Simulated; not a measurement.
# KS4Cu2Ge, r2SCAN +U: a self-consistent calculation at fixed positions

Program: an electronic-structure code (development build), plane waves with its own PAW datasets. The cell is a known structure type with other elements put in, at an estimated volume. It was generated, and needn't be a real material.

## Input

Lengths are in Å, energies in eV and positions fractional. Keys for the starting density, mixing and convergence are left out.

```yaml
crystal:
  lattice:
    - [0.0, 5.5965305, 0.0]
    - [5.5965305, 0.0, 0.0]
    - [2.79826525, 2.79826525, -5.53285768]
  atoms:
    - { symbol: K, position: [0.0, 0.0, 0.0] }
    - { symbol: S, position: [0.387, 0.387, 0.736] }
    - { symbol: S, position: [0.613, 0.123, 0.264] }
    - { symbol: S, position: [0.877, 0.877, 0.736] }
    - { symbol: S, position: [0.123, 0.613, 0.264] }
    - { symbol: Cu, position: [0.75, 0.25, 0.5], spin: 1.0 }
    - { symbol: Cu, position: [0.25, 0.75, 0.5], spin: 1.0 }
    - { symbol: Ge, position: [0.5, 0.5, 0.0] }
kpoints:
  mp_grid: { grid: [4, 4, 3], shift: [0.0, 0.0, 0.0] }
magnetization:
  spin_polarized: true
scf:
  occupations: { method: fermi_dirac, width: 0.0385 }
hamiltonian:
  pseudopotentials: { kind: paw }
  xc: r2scan
  hubbard:
    projectors: all-electron-ortho-atomic
    sites: [{ species: Cu, l: d, u_eff: 5.68 }]
basis:
  ecutwfc: 500
```

## Result

- Free energy: -22730.8944 eV per cell, -2841.3618 eV per atom (its zero depends on the PAW datasets)
- Energy extrapolated to zero smearing: -22730.8795 eV per cell
- Valence electrons: 85
- k-points at the start of the run: 17
- Spin: collinear
- Total spin moment of the cell: about 0.9 μB

Electrons near each atom are the smooth valence density's integral over a sphere (radii in Å: K 1.40, S 1.32, Cu 1.40, Ge 1.40). The spheres may overlap, only waves up to 11 Å⁻¹ are summed, and the values aren't ionic charges. The spin moments are the program's own, from other spheres that don't overlap.

| Atom | Electrons | Spin moment, μB |
|---|---|---|
| K 1 | 8.22 | 0.03 |
| S 2 | 5.33 | 0.13 |
| S 3 | 5.33 | 0.13 |
| S 4 | 5.33 | 0.13 |
| S 5 | 5.33 | 0.13 |
| Cu 6 | 18.51 | 0.11 |
| Cu 7 | 18.51 | 0.11 |
| Ge 8 | 12.69 | -0.01 |

Long-wave Fourier components of the smooth valence density, as its integral over the cell times exp(-iG·r), in electrons:

| h k l | d, Å | Re | Im |
|---|---|---|---|
| 0 0 1 | 5.533 | -17.0 | 0.00 |
| 0 1 0 | 4.994 | -5.12 | 0.00 |
| 0 1 1 | 4.994 | -5.12 | 0.00 |
| 1 0 0 | 4.994 | -5.12 | 0.00 |
| 1 0 1 | 4.994 | -5.12 | 0.00 |
| 1 1 1 | 3.957 | -15.2 | 0.00 |
| 1 -1 0 | 3.957 | -15.2 | 0.00 |
| 1 1 0 | 3.219 | 45.3 | 11.7 |
| 1 1 2 | 3.219 | 45.3 | -11.7 |
| 1 -1 1 | 3.219 | 45.3 | 11.7 |
| 1 -1 -1 | 3.219 | 45.3 | -11.7 |
| 0 1 2 | 3.080 | -4.06 | 0.00 |
| 0 1 -1 | 3.080 | -4.06 | 0.00 |
| 1 0 2 | 3.080 | -4.06 | 0.00 |

This state isn't known to be the ground state.
